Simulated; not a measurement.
# TlCl, a composed functional: a self-consistent calculation at fixed positions

Program: an electronic-structure code (development build), plane waves with its own PAW datasets. The cell is a known structure type with other elements put in, then strained and with its atoms displaced. It was generated, and needn't be a real material.

## Input

Lengths are in Å, energies in eV and positions fractional. Keys for the starting density, mixing and convergence are left out.

```yaml
crystal:
  lattice:
    - [-0.030907, 3.355714, 3.35093]
    - [3.329403, 0.000594, 3.319428]
    - [3.320094, 3.314903, 0.009904]
  atoms:
    - { symbol: Tl, position: [0.999878, 0.004454, 0.99917] }
    - { symbol: Cl, position: [0.491311, 0.522074, 0.516016] }
kpoints:
  mp_grid: { grid: [3, 3, 3], shift: [0, 0, 0] }
magnetization:
  spin_polarized: false
scf:
  occupations: { method: gaussian, width: 0.0674 }
hamiltonian:
  pseudopotentials: { kind: paw }
  xc: { preset: r2scan0, exx: 0.146 }
basis:
  ecutwfc: 500
```

## Result

The hybrid ran on the mesh above. Its free energy and density were then corrected to a 5×5×5 mesh, by adding the change that an r2SCAN run showed between the two meshes.

- Free energy: -12542.7297 eV per cell, -6271.3649 eV per atom (its zero depends on the PAW datasets)
- Valence electrons: 20
- k-points at the start of the run: 14
- Spin: not polarised

Electrons near each atom are the smooth valence density's integral over a sphere (radii in Å: Tl 1.40, Cl 1.28). The spheres may overlap, only waves up to 11 Å⁻¹ are summed, and the values aren't ionic charges.

| Atom | Electrons |
|---|---|
| Tl 1 | 11.09 |
| Cl 2 | 6.17 |

Long-wave Fourier components of the smooth valence density, as its integral over the cell times exp(-iG·r), in electrons:

| h k l | d, Å | Re | Im |
|---|---|---|---|
| 1 0 0 | 3.891 | 3.88 | -0.25 |
| 1 1 1 | 3.843 | 3.94 | 0.67 |
| 0 1 0 | 3.842 | 3.90 | 0.41 |
| 0 0 1 | 3.828 | 3.88 | 0.51 |
| 0 1 1 | 3.340 | 11.7 | -1.16 |
| 1 0 1 | 3.335 | 11.8 | -0.15 |
| 1 1 0 | 3.330 | 11.7 | -0.56 |
| 1 -1 0 | 2.374 | 7.41 | 0.58 |
| 2 1 1 | 2.371 | 7.41 | -0.40 |
| 1 0 -1 | 2.366 | 7.38 | 0.33 |
| 1 2 1 | 2.351 | 7.19 | -0.96 |
| 1 1 2 | 2.346 | 7.20 | -0.70 |
| 0 1 -1 | 2.342 | 7.26 | -0.25 |
| 1 -1 -1 | 2.026 | 2.66 | -0.31 |

This state isn't known to be the ground state.
